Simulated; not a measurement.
# Ge2Mn2Na2, r2SCAN: a self-consistent calculation at fixed positions

Program: an electronic-structure code (development build), plane waves with its own PAW datasets. The cell is a known structure type with other elements put in, then strained and with its atoms displaced. It was generated, and needn't be a real material.

## Input

Lengths are in Å, energies in eV and positions fractional. Keys for the starting density, mixing and convergence are left out.

```yaml
crystal:
  lattice:
    - [3.980748, -0.074116, -0.019898]
    - [-2.05456, 3.61201, 0.027981]
    - [-0.044751, 0.046829, 8.879236]
  atoms:
    - { symbol: Ge, position: [0.36677, 0.675273, 0.245938] }
    - { symbol: Ge, position: [0.660064, 0.396612, 0.763919] }
    - { symbol: Mn, position: [0.308268, 0.679957, 0.746896] }
    - { symbol: Mn, position: [0.696539, 0.34557, 0.247674] }
    - { symbol: Na, position: [0.033465, 0.039927, 0.977384] }
    - { symbol: Na, position: [0.13555, 0.043005, 0.512096] }
kpoints:
  mp_grid: { grid: [5, 5, 2], shift: [0.0, 0.5, 0.0] }
magnetization:
  spin_polarized: false
scf:
  occupations: { method: fermi_dirac }
  lower_state_search: "off"
hamiltonian:
  pseudopotentials: { kind: paw }
  xc: r2scan
basis:
  ecutwfc: 500
```

## Result

- Free energy: -19385.6626 eV per cell, -3230.9438 eV per atom (its zero depends on the PAW datasets)
- Energy extrapolated to zero smearing: -19385.4940 eV per cell
- Valence electrons: 76
- k-points at the start of the run: 26
- Spin: not polarised

Electrons near each atom are the smooth valence density's integral over a sphere (radii in Å: Ge 1.40, Mn 1.40, Na 1.40). The spheres may overlap, only waves up to 11 Å⁻¹ are summed, and the values aren't ionic charges.

| Atom | Electrons |
|---|---|
| Ge 1 | 13.16 |
| Ge 2 | 13.27 |
| Mn 3 | 14.59 |
| Mn 4 | 14.46 |
| Na 5 | 8.31 |
| Na 6 | 8.31 |

Long-wave Fourier components of the smooth valence density, as its integral over the cell times exp(-iG·r), in electrons:

| h k l | d, Å | Re | Im |
|---|---|---|---|
| 0 0 1 | 8.879 | 1.38 | 1.83 |
| 0 0 2 | 4.439 | -33.4 | 1.59 |
| 0 1 0 | 3.573 | -10.9 | 0.32 |
| 1 -1 0 | 3.531 | -6.27 | -5.21 |
| 1 0 0 | 3.424 | -8.69 | -5.59 |
| 0 1 1 | 3.326 | -4.15 | -1.04 |
| 0 1 -1 | 3.303 | 2.45 | 0.09 |
| 1 -1 -1 | 3.297 | -2.21 | 0.02 |
| 1 -1 1 | 3.266 | 4.11 | 6.27 |
| 1 0 -1 | 3.198 | -3.42 | 2.23 |
| 1 0 1 | 3.190 | 6.45 | 6.94 |
| 0 0 3 | 2.959 | -3.53 | 4.58 |
| 0 1 2 | 2.797 | 35.2 | -6.71 |
| 1 -1 -2 | 2.782 | 26.9 | -3.39 |

This state isn't known to be the ground state.
